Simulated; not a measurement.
# CeMn4Al8, r2SCAN: a self-consistent calculation at fixed positions

Program: an electronic-structure code (development build), plane waves with its own PAW datasets. The cell is a slab in vacuum. It was generated, and needn't be a real material.

## Input

Lengths are in Å, energies in eV and positions fractional. Keys for the starting density, mixing and convergence are left out.

```yaml
crystal:
  lattice:
    - [6.842445, 0.0, 0.0]
    - [-0.907102, 6.692039, 0.0]
    - [0.0, 0.0, 16.118154]
  atoms:
    - { symbol: Ce, position: [0.027642, 0.953377, 0.038406] }
    - { symbol: Mn, position: [0.154828, 0.356057, 0.183107] }
    - { symbol: Mn, position: [0.661075, 0.844771, 0.176859] }
    - { symbol: Mn, position: [0.018661, 0.500061, 0.045458] }
    - { symbol: Mn, position: [0.551699, 0.965226, 0.031494] }
    - { symbol: Al, position: [0.929202, 0.608136, 0.1845] }
    - { symbol: Al, position: [0.339397, 0.693321, 0.115618] }
    - { symbol: Al, position: [0.384609, 0.062968, 0.171235] }
    - { symbol: Al, position: [0.999991, 0.017537, 0.241188] }
    - { symbol: Al, position: [0.383545, 0.294899, 0.037511] }
    - { symbol: Al, position: [0.768745, 0.200917, 0.130459] }
    - { symbol: Al, position: [0.697935, 0.618542, 0.047049] }
    - { symbol: Al, position: [0.564171, 0.468786, 0.220919] }
kpoints:
  mp_grid: { grid: [3, 3, 1], shift: [0.5, 0.5, 0.0] }
magnetization:
  spin_polarized: false
scf:
  occupations: { method: cold, width: 0.2856 }
  lower_state_search: standard
hamiltonian:
  pseudopotentials: { kind: paw }
  xc: r2scan
basis:
  ecutwfc: 500
```

## Result

- Free energy: -26517.0217 eV per cell, -2039.7709 eV per atom (its zero depends on the PAW datasets)
- Energy extrapolated to zero smearing: -26516.9772 eV per cell
- Valence electrons: 96
- k-points at the start of the run: 5
- Spin: not polarised

Electrons near each atom are the smooth valence density's integral over a sphere (radii in Å: Ce 1.40, Mn 1.40, Al 1.40). The spheres may overlap, only waves up to 11 Å⁻¹ are summed, and the values aren't ionic charges.

| Atom | Electrons |
|---|---|
| Ce 1 | 9.31 |
| Mn 2 | 14.39 |
| Mn 3 | 14.61 |
| Mn 4 | 14.39 |
| Mn 5 | 14.35 |
| Al 6 | 2.23 |
| Al 7 | 2.21 |
| Al 8 | 2.16 |
| Al 9 | 1.91 |
| Al 10 | 1.94 |
| Al 11 | 2.14 |
| Al 12 | 2.18 |
| Al 13 | 1.92 |

Long-wave Fourier components of the smooth valence density, as its integral over the cell times exp(-iG·r), in electrons:

| h k l | d, Å | Re | Im |
|---|---|---|---|
| 0 0 1 | 16.118 | 65.2 | -52.8 |
| 0 0 2 | 8.059 | 12.7 | -52.1 |
| 1 0 0 | 6.780 | 7.74 | 2.78 |
| 0 1 0 | 6.692 | 5.99 | 5.55 |
| 1 0 1 | 6.250 | 7.14 | -1.29 |
| 1 0 -1 | 6.250 | 4.93 | 5.81 |
| 0 1 1 | 6.181 | 7.58 | 5.88 |
| 0 1 -1 | 6.181 | 5.07 | 5.56 |
| 0 0 3 | 5.373 | -4.45 | -18.2 |
| 1 0 2 | 5.188 | 5.06 | -3.00 |
| 1 0 -2 | 5.188 | 2.27 | 5.65 |
| 0 1 2 | 5.149 | 10.3 | 4.51 |
| 0 1 -2 | 5.149 | 3.79 | 5.52 |
| 1 -1 0 | 5.119 | -5.59 | 25.5 |

This state isn't known to be the ground state.
